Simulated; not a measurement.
# Cs2Mn2P2F2, r2SCAN: a self-consistent calculation at fixed positions

Program: an electronic-structure code (development build), plane waves with its own PAW datasets. The cell is a known structure type with other elements put in, then strained and with its atoms displaced. It was generated, and needn't be a real material.

## Input

Lengths are in Å, energies in eV and positions fractional. Keys for the starting density, mixing and convergence are left out.

```yaml
crystal:
  lattice:
    - [4.53558, 0.023119, 0.016255]
    - [0.023119, 4.457098, -0.050485]
    - [0.036965, -0.114806, 10.151916]
  atoms:
    - { symbol: Cs, position: [0.260754, 0.197052, 0.344993] }
    - { symbol: Cs, position: [0.772487, 0.777274, 0.679095] }
    - { symbol: Mn, position: [0.221593, 0.724578, 0.978972] }
    - { symbol: Mn, position: [0.775978, 0.22969, 0.017413] }
    - { symbol: P, position: [0.739258, 0.795023, 0.177559] }
    - { symbol: P, position: [0.30287, 0.174461, 0.85679] }
    - { symbol: F, position: [0.238813, 0.786863, 0.490105] }
    - { symbol: F, position: [0.735362, 0.285638, 0.507571] }
kpoints:
  mp_grid: { grid: [4, 4, 2], shift: [0.5, 0.0, 0.0] }
magnetization:
  spin_polarized: true
scf:
  occupations: { method: gaussian, width: 0.099 }
hamiltonian:
  pseudopotentials: { kind: paw }
  xc: r2scan
basis:
  ecutwfc: 500
```

## Result

- Free energy: -22319.3212 eV per cell, -2789.9152 eV per atom (its zero depends on the PAW datasets)
- Energy extrapolated to zero smearing: -22319.3140 eV per cell
- Valence electrons: 72
- k-points at the start of the run: 16
- Spin: collinear
- Total spin moment of the cell: about 8.0 μB

Electrons near each atom are the smooth valence density's integral over a sphere (radii in Å: Cs 1.40, Mn 1.40, P 1.39, F 0.96). The spheres may overlap, only waves up to 11 Å⁻¹ are summed, and the values aren't ionic charges. The spin moments are the program's own, from other spheres that don't overlap.

| Atom | Electrons | Spin moment, μB |
|---|---|---|
| Cs 1 | 6.73 | -0.03 |
| Cs 2 | 6.70 | 0.00 |
| Mn 3 | 13.82 | 4.16 |
| Mn 4 | 13.77 | 4.25 |
| P 5 | 4.07 | -0.49 |
| P 6 | 4.32 | -0.23 |
| F 7 | 6.69 | -0.06 |
| F 8 | 6.67 | -0.06 |

Long-wave Fourier components of the smooth valence density, as its integral over the cell times exp(-iG·r), in electrons:

| h k l | d, Å | Re | Im |
|---|---|---|---|
| 0 0 1 | 10.150 | 11.3 | 0.28 |
| 0 0 2 | 5.075 | 29.3 | 2.35 |
| 1 0 0 | 4.535 | 3.18 | 0.08 |
| 0 1 0 | 4.456 | 4.64 | 0.23 |
| 1 0 1 | 4.152 | 1.82 | 0.57 |
| 1 0 -1 | 4.129 | 4.90 | -0.07 |
| 0 1 -1 | 4.115 | 5.52 | 0.84 |
| 0 1 1 | 4.046 | -6.12 | -0.72 |
| 1 0 2 | 3.394 | 20.2 | -2.65 |
| 0 1 -2 | 3.387 | -4.96 | -2.67 |
| 0 0 3 | 3.383 | 11.9 | 0.19 |
| 1 0 -2 | 3.369 | -13.1 | -0.59 |
| 0 1 2 | 3.311 | 1.36 | -1.31 |
| 1 1 0 | 3.195 | 21.7 | 1.77 |

This state isn't known to be the ground state.
